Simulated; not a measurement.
# LuBr, r2SCAN: a self-consistent calculation at fixed positions

Program: an electronic-structure code (development build), plane waves with its own PAW datasets. The system is an isolated atom, molecule or cluster in a periodic box.

## Input

Lengths are in Å, energies in eV and positions fractional. Keys for the starting density, mixing and convergence are left out.

```yaml
crystal:
  lattice:
    - [11.000421, 0.0, 0.0]
    - [0.0, 10.746795, 0.0]
    - [0.0, 0.0, 11.640178]
  atoms:
    - { symbol: Lu, position: [0.201933, 0.859571, 0.198449] }
    - { symbol: Br, position: [0.24366, 0.738698, 0.481931] }
kpoints:
  mp_grid: { grid: [1, 1, 1], shift: [0.0, 0.0, 0.0] }
magnetization:
  spin_polarized: false
scf:
  occupations: { method: fermi_dirac }
  lower_state_search: "off"
hamiltonian:
  pseudopotentials: { kind: paw }
  xc: r2scan
basis:
  ecutwfc: 500
```

## Result

- Free energy: -17534.0321 eV per cell, -8767.0161 eV per atom (its zero depends on the PAW datasets)
- Energy extrapolated to zero smearing: -17534.0313 eV per cell
- Valence electrons: 32
- k-points at the start of the run: 1
- Spin: not polarised

Electrons near each atom are the smooth valence density's integral over a sphere (radii in Å: Lu 1.40, Br 1.40). The spheres may overlap, only waves up to 11 Å⁻¹ are summed, and the values aren't ionic charges.

| Atom | Electrons |
|---|---|
| Lu 1 | 22.40 |
| Br 2 | 5.97 |

Long-wave Fourier components of the smooth valence density, as its integral over the cell times exp(-iG·r), in electrons:

| h k l | d, Å | Re | Im |
|---|---|---|---|
| 0 0 1 | 11.640 | 0.52 | -23.2 |
| 1 0 0 | 11.000 | 7.30 | -29.5 |
| 0 1 0 | 10.747 | 14.5 | 25.1 |
| 1 0 1 | 7.995 | -19.5 | -6.91 |
| 1 0 -1 | 7.995 | 23.4 | 6.03 |
| 0 1 1 | 7.896 | 22.5 | -14.5 |
| 0 1 -1 | 7.896 | -12.4 | 12.8 |
| 1 1 0 | 7.687 | 27.5 | -7.86 |
| 1 -1 0 | 7.687 | -18.9 | -18.8 |
| 1 1 1 | 6.415 | -7.28 | -23.4 |
| 1 1 -1 | 6.415 | 8.34 | 16.8 |
| 1 -1 1 | 6.415 | -15.3 | 6.13 |
| 1 -1 -1 | 6.415 | 19.6 | -18.2 |
| 0 0 2 | 5.820 | -11.6 | -11.7 |

This state isn't known to be the ground state.
